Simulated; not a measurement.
# Sm6Rb6O12, a composed functional: a self-consistent calculation at fixed positions

Program: an electronic-structure code (development build), plane waves with its own PAW datasets. The cell is a slab in vacuum. It was generated, and needn't be a real material.

## Input

Lengths are in Å, energies in eV and positions fractional. Keys for the starting density, mixing and convergence are left out.

```yaml
crystal:
  lattice:
    - [3.590314, 0.0, 0.0]
    - [0.040264, 7.557015, 0.0]
    - [0.0, 0.0, 27.850146]
  atoms:
    - { symbol: Sm, position: [0.289854, 0.417273, 0.045533] }
    - { symbol: Sm, position: [0.788705, 0.1438, 0.136111] }
    - { symbol: Sm, position: [0.315603, 0.960602, 0.236103] }
    - { symbol: Sm, position: [0.805083, 0.733124, 0.326584] }
    - { symbol: Sm, position: [0.292605, 0.551481, 0.420665] }
    - { symbol: Sm, position: [0.842615, 0.315742, 0.513813] }
    - { symbol: Rb, position: [0.255199, 0.902756, 0.047192] }
    - { symbol: Rb, position: [0.793417, 0.690204, 0.144354] }
    - { symbol: Rb, position: [0.295879, 0.469482, 0.241342] }
    - { symbol: Rb, position: [0.802186, 0.237116, 0.329124] }
    - { symbol: Rb, position: [0.295135, 0.038055, 0.421847] }
    - { symbol: Rb, position: [0.824213, 0.808237, 0.515214] }
    - { symbol: O, position: [0.763407, 0.558546, 0.036232] }
    - { symbol: O, position: [0.253136, 0.381694, 0.13157] }
    - { symbol: O, position: [0.769075, 0.158246, 0.220277] }
    - { symbol: O, position: [0.291142, 0.939876, 0.321425] }
    - { symbol: O, position: [0.845503, 0.710736, 0.409905] }
    - { symbol: O, position: [0.298057, 0.501552, 0.501893] }
    - { symbol: O, position: [0.755181, 0.217311, 0.057563] }
    - { symbol: O, position: [0.292204, 0.996066, 0.157439] }
    - { symbol: O, position: [0.809312, 0.798216, 0.245146] }
    - { symbol: O, position: [0.313674, 0.558602, 0.336535] }
    - { symbol: O, position: [0.841619, 0.352505, 0.432476] }
    - { symbol: O, position: [0.314552, 0.150764, 0.528538] }
kpoints:
  mp_grid: { grid: [5, 3, 1], shift: [0.0, 0.5, 0.0] }
magnetization:
  spin_polarized: false
scf:
  occupations: { method: fermi_dirac }
  lower_state_search: "off"
hamiltonian:
  pseudopotentials: { kind: paw }
  xc: { exchange: slater, correlation: pbe }
basis:
  ecutwfc: 420
```

## Result

- Free energy: -73206.9366 eV per cell, -3050.2890 eV per atom (its zero depends on the PAW datasets)
- Energy extrapolated to zero smearing: -73204.7809 eV per cell
- Valence electrons: 222
- k-points at the start of the run: 8
- Spin: not polarised

Electrons near each atom are the smooth valence density's integral over a sphere (radii in Å: Sm 1.40, Rb 1.40, O 0.95). The spheres may overlap, only waves up to 11 Å⁻¹ are summed, and the values aren't ionic charges.

| Atom | Electrons |
|---|---|
| Sm 1 | 14.04 |
| Sm 2 | 13.93 |
| Sm 3 | 14.02 |
| Sm 4 | 13.95 |
| Sm 5 | 14.09 |
| Sm 6 | 13.98 |
| Rb 7 | 7.46 |
| Rb 8 | 7.48 |
| Rb 9 | 7.48 |
| Rb 10 | 7.48 |
| Rb 11 | 7.48 |
| Rb 12 | 7.46 |
| O 13 | 5.63 |
| O 14 | 5.47 |
| O 15 | 5.53 |
| O 16 | 5.54 |
| O 17 | 5.65 |
| O 18 | 5.58 |
| O 19 | 5.55 |
| O 20 | 5.65 |
| O 21 | 5.63 |
| O 22 | 5.61 |
| O 23 | 5.56 |
| O 24 | 5.54 |

Long-wave Fourier components of the smooth valence density, as the integral over the cell of the density times exp(-iG·r), in electrons:

| h k l | d, Å | Re | Im |
|---|---|---|---|
| 0 0 1 | 27.850 | -24.6 | -122 |
| 0 0 2 | 13.925 | 22.4 | -7.71 |
| 0 0 3 | 9.283 | -18.6 | -30.9 |
| 0 1 0 | 7.557 | -8.88 | -7.67 |
| 0 1 1 | 7.293 | 19.5 | -17.8 |
| 0 1 -1 | 7.293 | 3.39 | -0.50 |
| 0 0 4 | 6.963 | 18.3 | -18.6 |
| 0 1 2 | 6.642 | -61.8 | -38.4 |
| 0 1 -2 | 6.642 | -5.87 | -7.07 |
| 0 1 3 | 5.861 | -20.6 | 53.0 |
| 0 1 -3 | 5.861 | -4.36 | -1.60 |
| 0 0 5 | 5.570 | -15.1 | -10.5 |
| 0 1 4 | 5.120 | -2.59 | 1.77 |
| 0 1 -4 | 5.120 | -0.45 | -11.8 |

This state isn't known to be the ground state. Spin polarisation was switched off, and a magnetic state may lie much lower.
